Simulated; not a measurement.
# La2N4, BLYP: a self-consistent calculation at fixed positions

Program: an electronic-structure code (development build), plane waves with its own PAW datasets. The cell is a known structure type with other elements put in, then strained and with its atoms displaced. It was generated, and needn't be a real material.

## Input

Lengths are in Å, energies in eV and positions fractional. Keys for the starting density, mixing and convergence are left out.

```yaml
crystal:
  lattice:
    - [0.027475, 3.813138, 3.778148]
    - [3.759833, 0.06272, 3.742903]
    - [3.819772, 3.837831, 0.002782]
  atoms:
    - { symbol: La, position: [0.025696, 0.976269, 0.997008] }
    - { symbol: La, position: [0.255145, 0.244332, 0.253778] }
    - { symbol: "N", position: [0.607533, 0.628769, 0.643668] }
    - { symbol: "N", position: [0.1322, 0.597328, 0.653732] }
    - { symbol: "N", position: [0.573231, 0.658391, 0.152123] }
    - { symbol: "N", position: [0.592835, 0.165821, 0.627123] }
kpoints:
  mp_grid: { grid: [4, 4, 4], shift: [0.5, 0.0, 0.0] }
magnetization:
  spin_polarized: false
scf:
  occupations: { method: fermi_dirac }
  lower_state_search: "off"
hamiltonian:
  pseudopotentials: { kind: paw }
  xc: blyp
basis:
  ecutwfc: 420
```

## Result

- Free energy: -14071.1842 eV per cell, -2345.1974 eV per atom (its zero depends on the PAW datasets)
- Energy extrapolated to zero smearing: -14071.1180 eV per cell
- Valence electrons: 42
- k-points at the start of the run: 32
- Spin: not polarised

Electrons near each atom are the smooth valence density's integral over a sphere (radii in Å: La 1.40, N 1.02). The spheres may overlap, only waves up to 11 Å⁻¹ are summed, and the values aren't ionic charges.

| Atom | Electrons |
|---|---|
| La 1 | 8.16 |
| La 2 | 8.16 |
| N 3 | 4.29 |
| N 4 | 4.29 |
| N 5 | 4.31 |
| N 6 | 4.28 |

Long-wave Fourier components of the smooth valence density, as its integral over the cell times exp(-iG·r), in electrons:

| h k l | d, Å | Re | Im |
|---|---|---|---|
| 1 1 1 | 4.396 | 0.21 | 0.94 |
| 0 0 1 | 4.392 | 0.81 | 0.07 |
| 1 0 0 | 4.354 | -1.65 | -3.70 |
| 0 1 0 | 4.300 | -0.01 | 0.05 |
| 1 0 1 | 3.793 | 0.87 | -0.56 |
| 0 1 1 | 3.775 | 1.80 | 0.50 |
| 1 1 0 | 3.759 | 0.44 | -0.12 |
| 1 1 2 | 2.707 | 6.44 | 0.17 |
| 2 1 1 | 2.684 | 6.18 | 0.51 |
| 1 0 -1 | 2.675 | 6.49 | -1.26 |
| 0 1 -1 | 2.656 | 6.01 | 2.73 |
| 1 2 1 | 2.652 | 6.13 | 1.24 |
| 1 -1 0 | 2.645 | 5.87 | -0.01 |
| 2 1 2 | 2.304 | 5.06 | -6.66 |

This state isn't known to be the ground state.
